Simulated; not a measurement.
# Cr3K9O24, PBEsol: a self-consistent calculation at fixed positions

Program: an electronic-structure code (development build), plane waves with its own PAW datasets. The cell is a slab in vacuum. It was generated, and needn't be a real material.

## Input

Lengths are in Å, energies in eV and positions fractional. Keys for the starting density, mixing and convergence are left out.

```yaml
crystal:
  lattice:
    - [5.926089, 0.0, 0.0]
    - [-2.291258, 5.482282, 0.0]
    - [0.0, 0.0, 31.29754517]
  atoms:
    - { symbol: Cr, position: [0.065987, 0.95643, 0.28388549] }
    - { symbol: Cr, position: [0.488892, 0.504789, 0.44042726] }
    - { symbol: Cr, position: [0.930631, 0.087143, 0.59977186] }
    - { symbol: K, position: [0.769053, 0.227481, 0.36360781] }
    - { symbol: K, position: [0.209969, 0.798416, 0.52056539] }
    - { symbol: K, position: [0.642049, 0.356454, 0.67790747] }
    - { symbol: K, position: [0.397394, 0.573542, 0.32230305] }
    - { symbol: K, position: [0.858348, 0.14609, 0.47860211] }
    - { symbol: K, position: [0.29546, 0.714966, 0.64037983] }
    - { symbol: K, position: [0.140739, 0.860005, 0.40321017] }
    - { symbol: K, position: [0.590141, 0.442956, 0.56292187] }
    - { symbol: K, position: [0.026855, 0.982259, 0.71878685] }
    - { symbol: O, position: [0.14367, 0.103734, 0.33133178] }
    - { symbol: O, position: [0.596149, 0.688007, 0.49118788] }
    - { symbol: O, position: [0.036923, 0.257392, 0.64788188] }
    - { symbol: O, position: [0.080725, 0.632487, 0.2715868] }
    - { symbol: O, position: [0.520466, 0.212973, 0.43203965] }
    - { symbol: O, position: [0.950907, 0.764766, 0.59316755] }
    - { symbol: O, position: [0.728044, 0.966169, 0.29214349] }
    - { symbol: O, position: [0.20436, 0.566969, 0.45113751] }
    - { symbol: O, position: [0.627146, 0.079501, 0.60579855] }
    - { symbol: O, position: [0.684385, 0.620222, 0.39361079] }
    - { symbol: O, position: [0.101449, 0.179328, 0.55097461] }
    - { symbol: O, position: [0.560425, 0.736885, 0.7085707] }
    - { symbol: O, position: [0.35976, 0.088507, 0.31956111] }
    - { symbol: O, position: [0.7908, 0.64502, 0.47479106] }
    - { symbol: O, position: [0.235153, 0.194373, 0.63613296] }
    - { symbol: O, position: [0.945947, 0.645285, 0.31670261] }
    - { symbol: O, position: [0.363807, 0.189873, 0.47357929] }
    - { symbol: O, position: [0.808706, 0.767768, 0.62862134] }
    - { symbol: O, position: [0.185246, 0.398771, 0.41099929] }
    - { symbol: O, position: [0.62737, 0.961926, 0.5718523] }
    - { symbol: O, position: [0.065672, 0.518138, 0.72841321] }
    - { symbol: O, position: [0.611236, 0.794665, 0.40649232] }
    - { symbol: O, position: [0.049112, 0.368137, 0.56479999] }
    - { symbol: O, position: [0.508128, 0.930142, 0.71789172] }
kpoints:
  mp_grid: { grid: [4, 4, 1], shift: [0.5, 0.0, 0.0] }
magnetization:
  spin_polarized: false
scf:
  occupations: { method: fermi_dirac }
  lower_state_search: "off"
hamiltonian:
  pseudopotentials: { kind: paw }
  xc: pbesol
efield:
  axis: 3
  dipole_correction: true
basis:
  ecutwfc: 420
```

## Result

- Free energy: -37122.6666 eV per cell, -1031.1852 eV per atom (its zero depends on the PAW datasets)
- Energy extrapolated to zero smearing: -37122.1987 eV per cell
- Valence electrons: 267
- k-points at the start of the run: 8
- Spin: not polarised

Electrons near each atom are the smooth valence density's integral over a sphere (radii in Å: Cr 1.40, K 1.40, O 0.95). The spheres may overlap, only waves up to 11 Å⁻¹ are summed, and the values aren't ionic charges.

| Atom | Electrons |
|---|---|
| Cr 1 | 14.32 |
| Cr 2 | 15.51 |
| Cr 3 | 15.85 |
| K 4 | 7.89 |
| K 5 | 7.88 |
| K 6 | 7.87 |
| K 7 | 7.89 |
| K 8 | 7.89 |
| K 9 | 7.91 |
| K 10 | 7.93 |
| K 11 | 7.91 |
| K 12 | 7.83 |
| O 13 | 5.90 |
| O 14 | 5.81 |
| O 15 | 5.78 |
| O 16 | 5.44 |
| O 17 | 5.61 |
| O 18 | 5.76 |
| O 19 | 5.40 |
| O 20 | 5.58 |
| O 21 | 6.08 |
| O 22 | 5.91 |
| O 23 | 5.91 |
| O 24 | 5.70 |
| O 25 | 5.77 |
| O 26 | 5.78 |
| O 27 | 5.71 |
| O 28 | 5.45 |
| O 29 | 5.52 |
| O 30 | 5.74 |
| O 31 | 5.55 |
| O 32 | 6.02 |
| O 33 | 5.27 |
| O 34 | 5.87 |
| O 35 | 5.86 |
| O 36 | 5.69 |

Long-wave Fourier components of the smooth valence density, as its integral over the cell times exp(-iG·r), in electrons:

| h k l | d, Å | Re | Im |
|---|---|---|---|
| 0 0 1 | 31.297 | -177 | -2.82 |
| 0 0 2 | 15.649 | 13.6 | 0.26 |
| 0 0 3 | 10.432 | 53.3 | 4.56 |
| 0 0 4 | 7.824 | -13.1 | -1.04 |
| 0 0 5 | 6.260 | -14.7 | -15.8 |
| 0 1 0 | 5.482 | 13.4 | 8.74 |
| 1 0 0 | 5.468 | 14.2 | -0.68 |
| 0 1 1 | 5.400 | 8.54 | 5.84 |
| 0 1 -1 | 5.400 | -9.27 | -2.92 |
| 1 0 1 | 5.386 | -11.3 | -3.50 |
| 1 0 -1 | 5.386 | 11.5 | -4.16 |
| 0 0 6 | 5.216 | -20.6 | 34.2 |
| 0 1 2 | 5.174 | -30.5 | -30.7 |
| 0 1 -2 | 5.174 | -9.90 | 4.88 |

This state isn't known to be the ground state.
